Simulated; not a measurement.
# Ge2Pd2Tb, PBE: a self-consistent calculation at fixed positions

Program: an electronic-structure code (development build), plane waves with its own PAW datasets. The cell is a known structure type with other elements put in, then strained and with its atoms displaced. It was generated, and needn't be a real material.

## Input

Lengths are in Å, energies in eV and positions fractional. Keys for the starting density, mixing and convergence are left out.

```yaml
crystal:
  lattice:
    - [-0.084541, 4.295074, -0.021616]
    - [4.256833, -0.084541, -0.05421]
    - [2.149858, 2.130671, -5.054031]
  atoms:
    - { symbol: Ge, position: [0.344385, 0.340742, 0.296918] }
    - { symbol: Ge, position: [0.654482, 0.650927, 0.692416] }
    - { symbol: Pd, position: [0.775027, 0.230596, 0.533712] }
    - { symbol: Pd, position: [0.251151, 0.737419, 0.504917] }
    - { symbol: Tb, position: [0.020777, 0.012607, 0.980505] }
kpoints:
  mp_grid: { grid: [5, 5, 4], shift: [0.0, 0.5, 0.5] }
magnetization:
  spin_polarized: true
scf:
  occupations: { method: methfessel_paxton, width: 0.0102 }
hamiltonian:
  pseudopotentials: { kind: paw }
  xc: pbe
basis:
  ecutwfc: 420
```

## Result

- Free energy: -32481.6481 eV per cell, -6496.3296 eV per atom (its zero depends on the PAW datasets)
- Energy extrapolated to zero smearing: -32481.6481 eV per cell
- Valence electrons: 83
- k-points at the start of the run: 50
- Spin: collinear
- Total spin moment of the cell: about 5.9 μB

Electrons near each atom are the smooth valence density's integral over a sphere (radii in Å: Ge 1.40, Pd 1.40, Tb 1.40). The spheres may overlap, only waves up to 11 Å⁻¹ are summed, and the values aren't ionic charges. The spin moments are the program's own, from other spheres that don't overlap.

| Atom | Electrons | Spin moment, μB |
|---|---|---|
| Ge 1 | 13.38 | -0.01 |
| Ge 2 | 13.63 | 0.00 |
| Pd 3 | 17.80 | 0.01 |
| Pd 4 | 17.74 | 0.01 |
| Tb 5 | 16.63 | 5.79 |

Long-wave Fourier components of the smooth valence density, as its integral over the cell times exp(-iG·r), in electrons:

| h k l | d, Å | Re | Im |
|---|---|---|---|
| 0 0 1 | 5.015 | -22.6 | 5.32 |
| 1 0 1 | 3.962 | -4.06 | 0.34 |
| 0 1 1 | 3.953 | 2.37 | -0.24 |
| 1 0 0 | 3.931 | 3.24 | -2.01 |
| 0 1 0 | 3.880 | 1.84 | -1.35 |
| 1 -1 0 | 3.083 | 8.03 | 3.30 |
| 1 1 1 | 2.963 | 7.70 | 2.60 |
| 0 1 2 | 2.662 | 24.0 | 3.80 |
| 1 0 2 | 2.651 | 32.3 | 0.70 |
| 1 -1 -1 | 2.639 | 25.2 | -2.78 |
| 1 0 -1 | 2.624 | 27.4 | -3.09 |
| 1 -1 1 | 2.614 | 23.8 | -5.41 |
| 0 1 -1 | 2.596 | 24.8 | -2.68 |
| 1 1 2 | 2.580 | 24.6 | -4.53 |

This state isn't known to be the ground state. An open f shell has many self-consistent states, and a run often ends in a higher one.
